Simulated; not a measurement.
# CdF2, PBE: a self-consistent calculation at fixed positions

Program: an electronic-structure code (development build), plane waves with its own PAW datasets. The cell is a known structure type with other elements put in, at an estimated volume. It was generated, and needn't be a real material.

## Input

Lengths are in Å, energies in eV and positions fractional. Keys for the starting density, mixing and convergence are left out.

```yaml
crystal:
  lattice:
    - [0.0, 2.829073, 2.829073]
    - [2.829073, 0.0, 2.829073]
    - [2.829073, 2.829073, 0.0]
  atoms:
    - { symbol: Cd, position: [0.0, 0.0, 0.0] }
    - { symbol: F, position: [0.25, 0.25, 0.25] }
    - { symbol: F, position: [0.75, 0.75, 0.75] }
kpoints:
  mp_grid: { grid: [6, 6, 6], shift: [0.0, 0.0, 0.0] }
magnetization:
  spin_polarized: false
scf:
  occupations: { method: fermi_dirac }
  lower_state_search: "off"
hamiltonian:
  pseudopotentials: { kind: paw }
  xc: pbe
basis:
  ecutwfc: 420
```

## Result

- Free energy: -9872.0693 eV per cell, -3290.6898 eV per atom (its zero depends on the PAW datasets)
- Energy extrapolated to zero smearing: -9872.0693 eV per cell
- Valence electrons: 34
- k-points at the start of the run: 16
- Spin: not polarised

Electrons near each atom are the smooth valence density's integral over a sphere (radii in Å: Cd 1.40, F 0.96). The spheres may overlap, only waves up to 11 Å⁻¹ are summed, and the values aren't ionic charges.

| Atom | Electrons |
|---|---|
| Cd 1 | 18.35 |
| F 2 | 6.65 |
| F 3 | 6.65 |

Long-wave Fourier components of the smooth valence density, as its integral over the cell times exp(-iG·r), in electrons:

| h k l | d, Å | Re | Im |
|---|---|---|---|
| 0 0 1 | 3.267 | 14.1 | 0.00 |
| 0 1 0 | 3.267 | 14.1 | 0.00 |
| 1 0 0 | 3.267 | 14.1 | 0.00 |
| 1 1 1 | 3.267 | 14.1 | 0.00 |
| 0 1 1 | 2.829 | 2.26 | 0.00 |
| 1 0 1 | 2.829 | 2.26 | 0.00 |
| 1 1 0 | 2.829 | 2.26 | 0.00 |
| 0 1 -1 | 2.001 | 17.3 | 0.00 |
| 1 0 -1 | 2.001 | 17.3 | 0.00 |
| 1 1 2 | 2.001 | 17.3 | 0.00 |
| 1 2 1 | 2.001 | 17.3 | 0.00 |
| 1 -1 0 | 2.001 | 17.3 | 0.00 |
| 2 1 1 | 2.001 | 17.3 | 0.00 |
| 0 1 2 | 1.706 | 7.50 | 0.00 |

This state isn't known to be the ground state.
